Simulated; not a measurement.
# AgP, HSE06: a self-consistent calculation at fixed positions

Program: an electronic-structure code (development build), plane waves with its own PAW datasets. The cell is a known structure type with other elements put in, at an estimated volume. It was generated, and needn't be a real material.

## Input

Lengths are in Å, energies in eV and positions fractional. Keys for the starting density, mixing and convergence are left out.

```yaml
crystal:
  lattice:
    - [0.0, 3.606156, 0.0]
    - [3.606156, 0.0, 0.0]
    - [1.803078, 1.803078, -2.806514]
  atoms:
    - { symbol: Ag, position: [0.0, 0.0, 0.0] }
    - { symbol: P, position: [0.428, 0.428, 0.144] }
kpoints:
  mp_grid: { grid: [4, 4, 4], shift: [0, 0, 0] }
magnetization:
  spin_polarized: false
scf:
  occupations: { method: fermi_dirac }
hamiltonian:
  pseudopotentials: { kind: paw }
  xc: hse06
basis:
  ecutwfc: 420
```

## Result

The hybrid ran on the mesh above. Its free energy and density were then corrected to a 6×6×6 mesh, by adding the change that a PBE run showed between the two meshes.

- Free energy: -8348.5823 eV per cell, -4174.2911 eV per atom (its zero depends on the PAW datasets)
- Valence electrons: 24
- k-points at the start of the run: 13
- Spin: not polarised

Electrons near each atom are the smooth valence density's integral over a sphere (radii in Å: Ag 1.40, P 1.39). The spheres may overlap, only waves up to 11 Å⁻¹ are summed, and the values aren't ionic charges.

| Atom | Electrons |
|---|---|
| Ag 1 | 18.22 |
| P 2 | 4.39 |

Long-wave Fourier components of the smooth valence density, as its integral over the cell times exp(-iG·r), in electrons:

| h k l | d, Å | Re | Im |
|---|---|---|---|
| 0 1 0 | 3.034 | 11.1 | -0.78 |
| 0 1 1 | 3.034 | 11.1 | 0.78 |
| 1 0 0 | 3.034 | 11.1 | -0.78 |
| 1 0 1 | 3.034 | 11.1 | 0.78 |
| 0 0 1 | 2.807 | 12.9 | -1.09 |
| 1 1 1 | 2.550 | 12.0 | 0.00 |
| 1 -1 0 | 2.550 | 12.0 | 0.00 |
| 1 1 0 | 1.887 | 7.78 | 0.12 |
| 1 1 2 | 1.887 | 7.78 | -0.12 |
| 1 -1 1 | 1.887 | 7.78 | -0.12 |
| 1 -1 -1 | 1.887 | 7.78 | 0.12 |
| 0 2 1 | 1.803 | 7.20 | 0.00 |
| 2 0 1 | 1.803 | 7.20 | 0.00 |
| 0 1 2 | 1.661 | 6.20 | -0.08 |

This state isn't known to be the ground state.
